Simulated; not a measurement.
# KCrO6Cs2, r2SCAN: a self-consistent calculation at fixed positions

Program: an electronic-structure code (development build), plane waves with its own PAW datasets. The cell is a known structure type with other elements put in, at an estimated volume. It was generated, and needn't be a real material.

## Input

Lengths are in Å, energies in eV and positions fractional. Keys for the starting density, mixing and convergence are left out.

```yaml
crystal:
  lattice:
    - [0.0, 4.355927, 4.355927]
    - [4.355927, 0.0, 4.355927]
    - [4.355927, 4.355927, 0.0]
  atoms:
    - { symbol: K, position: [0.5, 0.5, 0.5] }
    - { symbol: Cr, position: [0.0, 0.0, 0.0] }
    - { symbol: O, position: [0.785, 0.215, 0.215] }
    - { symbol: O, position: [0.215, 0.785, 0.215] }
    - { symbol: O, position: [0.215, 0.785, 0.785] }
    - { symbol: O, position: [0.785, 0.215, 0.785] }
    - { symbol: O, position: [0.215, 0.215, 0.785] }
    - { symbol: O, position: [0.785, 0.785, 0.215] }
    - { symbol: Cs, position: [0.25, 0.25, 0.25] }
    - { symbol: Cs, position: [0.75, 0.75, 0.75] }
kpoints:
  mp_grid: { grid: [4, 4, 4], shift: [0.0, 0.0, 0.0] }
magnetization:
  spin_polarized: false
scf:
  occupations: { method: fermi_dirac, width: 0.0711 }
  lower_state_search: "off"
hamiltonian:
  pseudopotentials: { kind: paw }
  xc: r2scan
basis:
  ecutwfc: 500
```

## Result

- Free energy: -19703.7440 eV per cell, -1970.3744 eV per atom (its zero depends on the PAW datasets)
- Energy extrapolated to zero smearing: -19703.6010 eV per cell
- Valence electrons: 77
- k-points at the start of the run: 8
- Spin: not polarised

Electrons near each atom are the smooth valence density's integral over a sphere (radii in Å: K 1.40, Cr 1.40, O 0.95, Cs 1.40). The spheres may overlap, only waves up to 11 Å⁻¹ are summed, and the values aren't ionic charges.

| Atom | Electrons |
|---|---|
| K 1 | 8.01 |
| Cr 2 | 15.00 |
| O 3 | 5.50 |
| O 4 | 5.50 |
| O 5 | 5.50 |
| O 6 | 5.50 |
| O 7 | 5.50 |
| O 8 | 5.50 |
| Cs 9 | 6.71 |
| Cs 10 | 6.71 |

Long-wave Fourier components of the smooth valence density, as its integral over the cell times exp(-iG·r), in electrons:

| h k l | d, Å | Re | Im |
|---|---|---|---|
| 0 0 1 | 5.030 | 11.7 | 0.00 |
| 0 1 0 | 5.030 | 11.7 | 0.00 |
| 1 0 0 | 5.030 | 11.7 | 0.00 |
| 1 1 1 | 5.030 | 11.7 | 0.00 |
| 0 1 1 | 4.356 | 18.8 | 0.00 |
| 1 0 1 | 4.356 | 18.8 | 0.00 |
| 1 1 0 | 4.356 | 18.8 | 0.00 |
| 0 1 -1 | 3.080 | 13.4 | 0.00 |
| 1 0 -1 | 3.080 | 13.4 | 0.00 |
| 1 1 2 | 3.080 | 13.4 | 0.00 |
| 1 2 1 | 3.080 | 13.4 | 0.00 |
| 1 -1 0 | 3.080 | 13.4 | 0.00 |
| 2 1 1 | 3.080 | 13.4 | 0.00 |
| 0 1 2 | 2.627 | 2.41 | 0.00 |

This state isn't known to be the ground state.
